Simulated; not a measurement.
# H2Hf, PBE: a self-consistent calculation at fixed positions

Program: an electronic-structure code (development build), plane waves with its own PAW datasets. The cell is strained, with displaced atoms. It was generated, and needn't be a real material.

## Input

Lengths are in Å, energies in eV and positions fractional. Keys for the starting density, mixing and convergence are left out.

```yaml
crystal:
  lattice:
    - [-1.738623, 1.708787, 2.171993]
    - [1.716339, -1.722296, 2.164994]
    - [1.745157, 1.72883, -2.182766]
  atoms:
    - { symbol: H, position: [0.742175, 0.257017, 0.515427] }
    - { symbol: H, position: [0.235422, 0.736704, 0.484569] }
    - { symbol: Hf, position: [0.994222, 0.006958, 0.008275] }
kpoints:
  mp_grid: { grid: [7, 7, 7], shift: [0.5, 0.5, 0.0] }
magnetization:
  spin_polarized: false
scf:
  occupations: { method: gaussian, width: 0.2673 }
  lower_state_search: "off"
hamiltonian:
  pseudopotentials: { kind: paw }
  xc: pbe
basis:
  ecutwfc: 420
```

## Result

- Free energy: -15754.5097 eV per cell, -5251.5032 eV per atom (its zero depends on the PAW datasets)
- Energy extrapolated to zero smearing: -15754.4995 eV per cell
- Valence electrons: 28
- k-points at the start of the run: 172
- Spin: not polarised

Electrons near each atom are the smooth valence density's integral over a sphere (radii in Å: H 0.66, Hf 1.40). The spheres may overlap, only waves up to 11 Å⁻¹ are summed, and the values aren't ionic charges.

| Atom | Electrons |
|---|---|
| H 1 | 0.75 |
| H 2 | 0.75 |
| Hf 3 | 24.18 |

Long-wave Fourier components of the smooth valence density, as its integral over the cell times exp(-iG·r), in electrons:

| h k l | d, Å | Re | Im |
|---|---|---|---|
| 1 0 -1 | 2.719 | 16.2 | 1.44 |
| 0 1 -1 | 2.702 | 16.1 | 0.13 |
| 0 1 0 | 2.692 | 15.9 | -0.71 |
| 1 0 0 | 2.686 | 16.0 | 0.58 |
| 0 0 1 | 2.444 | 13.7 | -0.78 |
| 1 -1 0 | 2.434 | 13.7 | 1.13 |
| 1 1 -1 | 2.168 | 12.2 | 0.50 |
| 1 -1 -1 | 1.731 | 10.6 | 1.35 |
| 1 -1 1 | 1.719 | 10.6 | 0.32 |
| 1 1 -2 | 1.631 | 9.77 | 0.94 |
| 2 0 -1 | 1.621 | 9.65 | 1.22 |
| 0 2 -1 | 1.617 | 9.67 | -0.29 |
| 1 1 0 | 1.613 | 9.62 | 0.00 |
| 1 0 -2 | 1.464 | 7.29 | 1.03 |

This state isn't known to be the ground state.
